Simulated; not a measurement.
# Sb2Ni2Sm, PBE: a self-consistent calculation at fixed positions

Program: an electronic-structure code (development build), plane waves with its own PAW datasets. The cell is strained, with displaced atoms. It was generated, and needn't be a real material.

## Input

Lengths are in Å, energies in eV and positions fractional. Keys for the starting density, mixing and convergence are left out.

```yaml
crystal:
  lattice:
    - [0.097003, 4.256802, -0.041284]
    - [4.255847, 0.097003, -0.037326]
    - [2.219385, 2.224416, -4.897657]
  atoms:
    - { symbol: Sb, position: [0.384136, 0.379284, 0.244247] }
    - { symbol: Sb, position: [0.624273, 0.624749, 0.748646] }
    - { symbol: Ni, position: [0.755985, 0.267961, 0.497286] }
    - { symbol: Ni, position: [0.248911, 0.753966, 0.494962] }
    - { symbol: Sm, position: [0.991089, 0.998697, 0.008277] }
kpoints:
  mp_grid: { grid: [5, 5, 4], shift: [0.0, 0.5, 0.0] }
magnetization:
  spin_polarized: false
scf:
  occupations: { method: fermi_dirac }
  lower_state_search: "off"
hamiltonian:
  pseudopotentials: { kind: paw }
  xc: pbe
basis:
  ecutwfc: 420
```

## Result

- Free energy: -32889.9528 eV per cell, -6577.9906 eV per atom (its zero depends on the PAW datasets)
- Energy extrapolated to zero smearing: -32889.5444 eV per cell
- Valence electrons: 82
- k-points at the start of the run: 51
- Spin: not polarised

Electrons near each atom are the smooth valence density's integral over a sphere (radii in Å: Sb 1.40, Ni 1.38, Sm 1.40). The spheres may overlap, only waves up to 11 Å⁻¹ are summed, and the values aren't ionic charges.

| Atom | Electrons |
|---|---|
| Sb 1 | 13.71 |
| Sb 2 | 13.70 |
| Ni 3 | 18.00 |
| Ni 4 | 18.00 |
| Sm 5 | 13.79 |

Long-wave Fourier components of the smooth valence density, as its integral over the cell times exp(-iG·r), in electrons:

| h k l | d, Å | Re | Im |
|---|---|---|---|
| 0 0 1 | 4.857 | -19.6 | -1.42 |
| 1 0 1 | 3.923 | -4.99 | 0.10 |
| 0 1 1 | 3.920 | -2.79 | -0.69 |
| 0 1 0 | 3.871 | -5.88 | 0.37 |
| 1 0 0 | 3.869 | -4.13 | 1.01 |
| 1 1 1 | 3.078 | -0.56 | 1.47 |
| 1 -1 0 | 2.941 | -1.17 | -1.29 |
| 1 1 2 | 2.631 | 32.6 | -1.21 |
| 1 0 2 | 2.600 | 19.4 | -0.12 |
| 0 1 2 | 2.598 | 16.8 | -0.34 |
| 1 1 0 | 2.570 | 33.0 | -1.68 |
| 0 1 -1 | 2.555 | 18.7 | -0.02 |
| 1 0 -1 | 2.553 | 17.2 | 0.29 |
| 1 -1 1 | 2.517 | 31.8 | 1.91 |

This state isn't known to be the ground state.
